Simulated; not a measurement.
# Cs2I6Sb2, a composed functional: a self-consistent calculation at fixed positions

Program: an electronic-structure code (development build), plane waves with its own PAW datasets. The cell is a known structure type with other elements put in, at an estimated volume. It was generated, and needn't be a real material.

## Input

Lengths are in Å, energies in eV and positions fractional. Keys for the starting density, mixing and convergence are left out.

```yaml
crystal:
  lattice:
    - [4.109916, 7.118582, 0.0]
    - [-4.109916, 7.118582, 0.0]
    - [0.0, 0.0, 6.853907]
  atoms:
    - { symbol: Cs, position: [0.3333, 0.3334, 0.25] }
    - { symbol: Cs, position: [0.6666, 0.6667, 0.75] }
    - { symbol: I, position: [0.169, 0.662, 0.75] }
    - { symbol: I, position: [0.338, 0.831, 0.25] }
    - { symbol: I, position: [0.169, 0.169, 0.75] }
    - { symbol: I, position: [0.831, 0.338, 0.25] }
    - { symbol: I, position: [0.662, 0.169, 0.75] }
    - { symbol: I, position: [0.831, 0.831, 0.25] }
    - { symbol: Sb, position: [0.0, 0.0, 0.0] }
    - { symbol: Sb, position: [0.0, 0.0, 0.5] }
kpoints:
  mp_grid: { grid: [3, 3, 3], shift: [0.0, 0.0, 0.0] }
magnetization:
  spin_polarized: false
scf:
  occupations: { method: cold, width: 0.0181 }
  lower_state_search: "off"
hamiltonian:
  pseudopotentials: { kind: paw }
  xc: { exchange: { pbe: 0.75, slater: 0.25 }, correlation: pbe }
basis:
  ecutwfc: 420
```

## Result

- Free energy: -68848.0362 eV per cell, -6884.8036 eV per atom (its zero depends on the PAW datasets)
- Energy extrapolated to zero smearing: -68848.0353 eV per cell
- Valence electrons: 150
- k-points at the start of the run: 8
- Spin: not polarised

Electrons near each atom are the smooth valence density's integral over a sphere (radii in Å: Cs 1.40, I 1.40, Sb 1.40). The spheres may overlap, only waves up to 11 Å⁻¹ are summed, and the values aren't ionic charges.

| Atom | Electrons |
|---|---|
| Cs 1 | 6.67 |
| Cs 2 | 6.67 |
| I 3 | 15.11 |
| I 4 | 15.11 |
| I 5 | 15.11 |
| I 6 | 15.11 |
| I 7 | 15.11 |
| I 8 | 15.11 |
| Sb 9 | 13.04 |
| Sb 10 | 13.04 |

Long-wave Fourier components of the smooth valence density, as its integral over the cell times exp(-iG·r), in electrons:

| h k l | d, Å | Re | Im |
|---|---|---|---|
| 0 1 0 | 7.119 | 33.2 | 0.00 |
| 1 0 0 | 7.119 | 33.2 | 0.00 |
| 1 1 0 | 7.119 | 33.2 | 0.00 |
| 0 1 1 | 4.937 | 14.8 | 0.00 |
| 0 1 -1 | 4.937 | -14.8 | 0.00 |
| 1 0 1 | 4.937 | 14.8 | 0.00 |
| 1 0 -1 | 4.937 | -14.8 | 0.00 |
| 1 1 1 | 4.937 | -14.8 | 0.00 |
| 1 1 -1 | 4.937 | 14.8 | 0.00 |
| 1 -1 0 | 4.110 | 6.24 | 0.01 |
| 1 2 0 | 4.110 | 6.24 | 0.00 |
| 2 1 0 | 4.110 | 6.24 | 0.00 |
| 0 2 0 | 3.559 | -18.5 | 0.00 |
| 2 0 0 | 3.559 | -18.5 | 0.00 |

This state isn't known to be the ground state.
